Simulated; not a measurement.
# BaAg2CrS, r2SCAN0: a self-consistent calculation at fixed positions

Program: an electronic-structure code (development build), plane waves with its own PAW datasets. The cell is a crystal's, with a point defect. It was generated, and needn't be a real material.

## Input

Lengths are in Å, energies in eV and positions fractional. Keys for the starting density, mixing and convergence are left out.

```yaml
crystal:
  lattice:
    - [4.458004, 0.004233, 0.069244]
    - [-2.225336, 3.861952, -0.019913]
    - [0.113576, 0.027858, 7.12889]
  atoms:
    - { symbol: Ba, position: [0.04214, 0.997573, 0.946794] }
    - { symbol: Ag, position: [0.425235, 0.701499, 0.604888] }
    - { symbol: Ag, position: [0.704826, 0.237273, 0.410601] }
    - { symbol: Cr, position: [0.311367, 0.673091, 0.198206], spin: 3.0 }
    - { symbol: S, position: [0.71514, 0.441102, 0.767984] }
kpoints:
  mp_grid: { grid: [3, 3, 2], shift: [0, 0, 0] }
magnetization:
  spin_polarized: true
scf:
  occupations: { method: fermi_dirac }
hamiltonian:
  pseudopotentials: { kind: paw }
  xc: r2scan0
basis:
  ecutwfc: 500
```

## Result

The hybrid ran on the mesh above. Its free energy and density were then corrected to a 5×5×3 mesh, by adding the change that an r2SCAN run showed between the two meshes.

- Free energy: -25457.5978 eV per cell, -5091.5196 eV per atom (its zero depends on the PAW datasets)
- Valence electrons: 68
- k-points at the start of the run: 10
- Spin: collinear
- Total spin moment of the cell: about 5.3 μB

Electrons near each atom are the smooth valence density's integral over a sphere (radii in Å: Ba 1.40, Ag 1.40, Cr 1.40, S 1.32). The spheres may overlap, only waves up to 11 Å⁻¹ are summed, and the values aren't ionic charges. The spin moments are the program's own, from other spheres that don't overlap.

| Atom | Electrons | Spin moment, μB |
|---|---|---|
| Ba 1 | 7.54 | 0.07 |
| Ag 2 | 18.12 | 0.01 |
| Ag 3 | 18.12 | 0.02 |
| Cr 4 | 13.01 | 4.25 |
| S 5 | 5.52 | 0.00 |

Long-wave Fourier components of the smooth valence density, as its integral over the cell times exp(-iG·r), in electrons:

| h k l | d, Å | Re | Im |
|---|---|---|---|
| 0 0 1 | 7.126 | -16.5 | -3.05 |
| 0 1 0 | 3.864 | -6.71 | 7.65 |
| 1 0 0 | 3.863 | -17.3 | -0.14 |
| 1 -1 0 | 3.858 | -19.6 | 14.7 |
| 0 0 2 | 3.563 | 1.50 | -3.55 |
| 1 0 1 | 3.442 | 14.8 | -11.2 |
| 1 -1 1 | 3.426 | 16.1 | 5.56 |
| 0 1 1 | 3.408 | -1.37 | 3.64 |
| 0 1 -1 | 3.386 | 10.0 | 4.25 |
| 1 -1 -1 | 3.360 | 13.5 | -20.2 |
| 1 0 -1 | 3.353 | 16.1 | -8.63 |
| 1 0 2 | 2.661 | -18.9 | 17.8 |
| 1 -1 2 | 2.648 | 19.6 | -5.33 |
| 0 1 2 | 2.630 | 32.2 | 0.21 |

This state isn't known to be the ground state. A hybrid can settle in a wrong state on a partly filled d or f shell, so these values are doubtful.
